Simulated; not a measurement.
# SO4Zn, PBE: a self-consistent calculation at fixed positions

Program: an electronic-structure code (development build), plane waves with its own PAW datasets. The cell matches entry 1539120 of the Crystallography Open Database, at 1.037 times its volume per atom.

## Input

Lengths are in Å, energies in eV and positions fractional. Keys for the starting density, mixing and convergence are left out.

```yaml
crystal:
  lattice:
    - [0.0, 3.632086, 3.632086]
    - [3.632086, 0.0, 3.632086]
    - [3.632086, 3.632086, 0.0]
  atoms:
    - { symbol: S, position: [0.0, 0.0, 0.0] }
    - { symbol: O, position: [0.88, 0.88, 0.88] }
    - { symbol: O, position: [0.88, 0.88, 0.36] }
    - { symbol: O, position: [0.36, 0.88, 0.88] }
    - { symbol: O, position: [0.88, 0.36, 0.88] }
    - { symbol: Zn, position: [0.75, 0.75, 0.75] }
kpoints:
  mp_grid: { grid: [4, 4, 4], shift: [0.0, 0.0, 0.0] }
magnetization:
  spin_polarized: false
scf:
  occupations: { method: fermi_dirac }
  lower_state_search: "off"
hamiltonian:
  pseudopotentials: { kind: paw }
  xc: pbe
basis:
  ecutwfc: 420
```

## Result

- Free energy: -6485.0987 eV per cell, -1080.8498 eV per atom (its zero depends on the PAW datasets)
- Energy extrapolated to zero smearing: -6485.0987 eV per cell
- Valence electrons: 42
- k-points at the start of the run: 8
- Spin: not polarised

Electrons near each atom are the smooth valence density's integral over a sphere (radii in Å: S 1.32, O 0.95, Zn 1.40). The spheres may overlap, only waves up to 11 Å⁻¹ are summed, and the values aren't ionic charges.

| Atom | Electrons |
|---|---|
| S 1 | 9.53 |
| O 2 | 6.08 |
| O 3 | 6.08 |
| O 4 | 6.08 |
| O 5 | 6.08 |
| Zn 6 | 15.05 |

Long-wave Fourier components of the smooth valence density, as its integral over the cell times exp(-iG·r), in electrons:

| h k l | d, Å | Re | Im |
|---|---|---|---|
| 0 0 1 | 4.194 | 11.5 | 16.3 |
| 0 1 0 | 4.194 | 11.5 | 16.3 |
| 1 0 0 | 4.194 | 11.5 | 16.3 |
| 1 1 1 | 4.194 | 11.5 | -16.3 |
| 0 1 1 | 3.632 | -4.93 | 0.00 |
| 1 0 1 | 3.632 | -4.93 | 0.00 |
| 1 1 0 | 3.632 | -4.93 | 0.00 |
| 1 2 1 | 2.568 | 9.28 | 0.00 |
| 2 1 1 | 2.568 | 9.28 | 0.00 |
| 0 1 -1 | 2.568 | 9.28 | 0.00 |
| 1 0 -1 | 2.568 | 9.28 | 0.00 |
| 1 1 2 | 2.568 | 9.28 | 0.00 |
| 1 -1 0 | 2.568 | 9.28 | 0.00 |
| 1 2 2 | 2.190 | -3.61 | 1.92 |

This state isn't known to be the ground state.
